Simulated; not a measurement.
# ScCo3B2, PBEsol: a self-consistent calculation at fixed positions

Program: an electronic-structure code (development build), plane waves with its own PAW datasets. The cell is strained, with displaced atoms. It was generated, and needn't be a real material.

## Input

Lengths are in Å, energies in eV and positions fractional. Keys for the starting density, mixing and convergence are left out.

```yaml
crystal:
  lattice:
    - [4.759413, 0.040955, -0.006872]
    - [-2.344238, 4.189012, 0.004831]
    - [-0.004184, 0.000981, 2.900902]
  atoms:
    - { symbol: Sc, position: [0.003409, 0.995428, 0.999048] }
    - { symbol: Co, position: [0.507586, 0.0028, 0.50252], spin: 3, spin_axis: [-0.14699, 0.38927, 0.90932] }
    - { symbol: Co, position: [0.499466, 0.506853, 0.488258], spin: 3, spin_axis: [0.03345, 0.05673, -0.99783] }
    - { symbol: Co, position: [0.002719, 0.506178, 0.503915], spin: 3, spin_axis: [0.04159, 0.45878, -0.88757] }
    - { symbol: B, position: [0.323645, 0.652478, 0.007575] }
    - { symbol: B, position: [0.657391, 0.321282, 0.997874] }
kpoints:
  mp_grid: { grid: [4, 4, 6], shift: [0.0, 0.0, 0.0] }
magnetization:
  noncollinear: true
  spin_orbit: false
scf:
  occupations: { method: fermi_dirac }
hamiltonian:
  pseudopotentials: { kind: paw }
  xc: pbesol
basis:
  ecutwfc: 420
```

## Result

- Free energy: -17699.3144 eV per cell, -2949.8857 eV per atom (its zero depends on the PAW datasets)
- Energy extrapolated to zero smearing: -17699.2650 eV per cell
- Valence electrons: 68
- k-points at the start of the run: 96
- Spin: spinor wavefunctions, with every site's spin moment under 0.01 μB

Electrons near each atom are the smooth valence density's integral over a sphere (radii in Å: Sc 1.40, Co 1.39, B 1.15). The spheres may overlap, only waves up to 11 Å⁻¹ are summed, and the values aren't ionic charges.

| Atom | Electrons |
|---|---|
| Sc 1 | 9.80 |
| Co 2 | 17.68 |
| Co 3 | 17.78 |
| Co 4 | 17.71 |
| B 5 | 3.36 |
| B 6 | 3.30 |

Long-wave Fourier components of the smooth valence density, as its integral over the cell times exp(-iG·r), in electrons:

| h k l | d, Å | Re | Im |
|---|---|---|---|
| 0 1 0 | 4.209 | -8.44 | 0.99 |
| 1 0 0 | 4.173 | -8.40 | 0.09 |
| 1 -1 0 | 4.113 | -8.39 | 0.44 |
| 0 0 1 | 2.901 | -28.4 | -0.43 |
| 1 1 0 | 2.435 | -4.21 | 1.26 |
| 1 -2 0 | 2.399 | -4.26 | -0.81 |
| 0 1 1 | 2.389 | 15.2 | 0.14 |
| 0 1 -1 | 2.388 | 15.0 | -1.41 |
| 1 0 -1 | 2.384 | 15.2 | -1.42 |
| 1 0 1 | 2.380 | 15.0 | 0.50 |
| 2 -1 0 | 2.379 | -4.31 | -1.74 |
| 1 -1 -1 | 2.374 | 15.0 | 0.39 |
| 1 -1 1 | 2.367 | 15.2 | -2.04 |
| 0 2 0 | 2.104 | 33.5 | -1.87 |

This state isn't known to be the ground state.
